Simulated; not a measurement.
# B2N4Li6, r2SCAN: a self-consistent calculation at fixed positions

Program: an electronic-structure code (development build), plane waves with its own PAW datasets. The cell is strained, with displaced atoms. It was generated, and needn't be a real material.

## Input

Lengths are in Å, energies in eV and positions fractional. Keys for the starting density, mixing and convergence are left out.

```yaml
crystal:
  lattice:
    - [4.778357, 0.008988, 0.012214]
    - [0.008988, 4.839934, 0.012235]
    - [0.013833, 0.013857, 5.365317]
  atoms:
    - { symbol: B, position: [0.017595, 0.993659, 0.005065] }
    - { symbol: B, position: [0.499458, 0.472058, 0.489156] }
    - { symbol: "N", position: [0.310758, 0.288193, 0.520631] }
    - { symbol: "N", position: [0.194228, 0.794825, 0.0] }
    - { symbol: "N", position: [0.71201, 0.703956, 0.513843] }
    - { symbol: "N", position: [0.796314, 0.208321, 0.006988] }
    - { symbol: Li, position: [0.982967, 0.493708, 0.228086] }
    - { symbol: Li, position: [0.993451, 0.508275, 0.752843] }
    - { symbol: Li, position: [0.500892, 0.021334, 0.25444] }
    - { symbol: Li, position: [0.499427, 0.987418, 0.767054] }
    - { symbol: Li, position: [0.005151, 0.018061, 0.497971] }
    - { symbol: Li, position: [0.512167, 0.490114, 0.989405] }
kpoints:
  mp_grid: { grid: [4, 4, 4], shift: [0.5, 0.5, 0.0] }
magnetization:
  spin_polarized: false
scf:
  occupations: { method: fermi_dirac }
  lower_state_search: "off"
hamiltonian:
  pseudopotentials: { kind: paw }
  xc: r2scan
basis:
  ecutwfc: 500
```

## Result

- Free energy: -3093.1593 eV per cell, -257.7633 eV per atom (its zero depends on the PAW datasets)
- Energy extrapolated to zero smearing: -3093.1593 eV per cell
- Valence electrons: 44
- k-points at the start of the run: 32
- Spin: not polarised

Electrons near each atom are the smooth valence density's integral over a sphere (radii in Å: B 1.15, N 1.02, Li 1.40). The spheres may overlap, only waves up to 11 Å⁻¹ are summed, and the values aren't ionic charges.

| Atom | Electrons |
|---|---|
| B 1 | 4.22 |
| B 2 | 4.10 |
| N 3 | 5.20 |
| N 4 | 5.19 |
| N 5 | 4.90 |
| N 6 | 4.99 |
| Li 7 | 3.10 |
| Li 8 | 3.13 |
| Li 9 | 3.05 |
| Li 10 | 3.11 |
| Li 11 | 2.99 |
| Li 12 | 3.04 |

Long-wave Fourier components of the smooth valence density, as its integral over the cell times exp(-iG·r), in electrons:

| h k l | d, Å | Re | Im |
|---|---|---|---|
| 0 0 1 | 5.365 | 0.58 | 0.73 |
| 0 1 0 | 4.840 | 0.05 | -0.84 |
| 1 0 0 | 4.778 | 0.07 | 0.58 |
| 0 1 1 | 3.603 | 2.61 | 0.07 |
| 0 1 -1 | 3.585 | 3.85 | 0.89 |
| 1 0 1 | 3.577 | 4.72 | -0.42 |
| 1 0 -1 | 3.559 | 3.78 | 0.40 |
| 1 1 0 | 3.407 | 0.06 | 0.16 |
| 1 -1 0 | 3.394 | 0.00 | -2.06 |
| 1 1 1 | 2.885 | 12.4 | -1.10 |
| 1 -1 1 | 2.868 | -13.2 | 0.85 |
| 1 -1 -1 | 2.868 | -12.8 | -0.81 |
| 1 1 -1 | 2.866 | 12.3 | 0.53 |
| 0 0 2 | 2.683 | 11.1 | -1.23 |

This state isn't known to be the ground state.
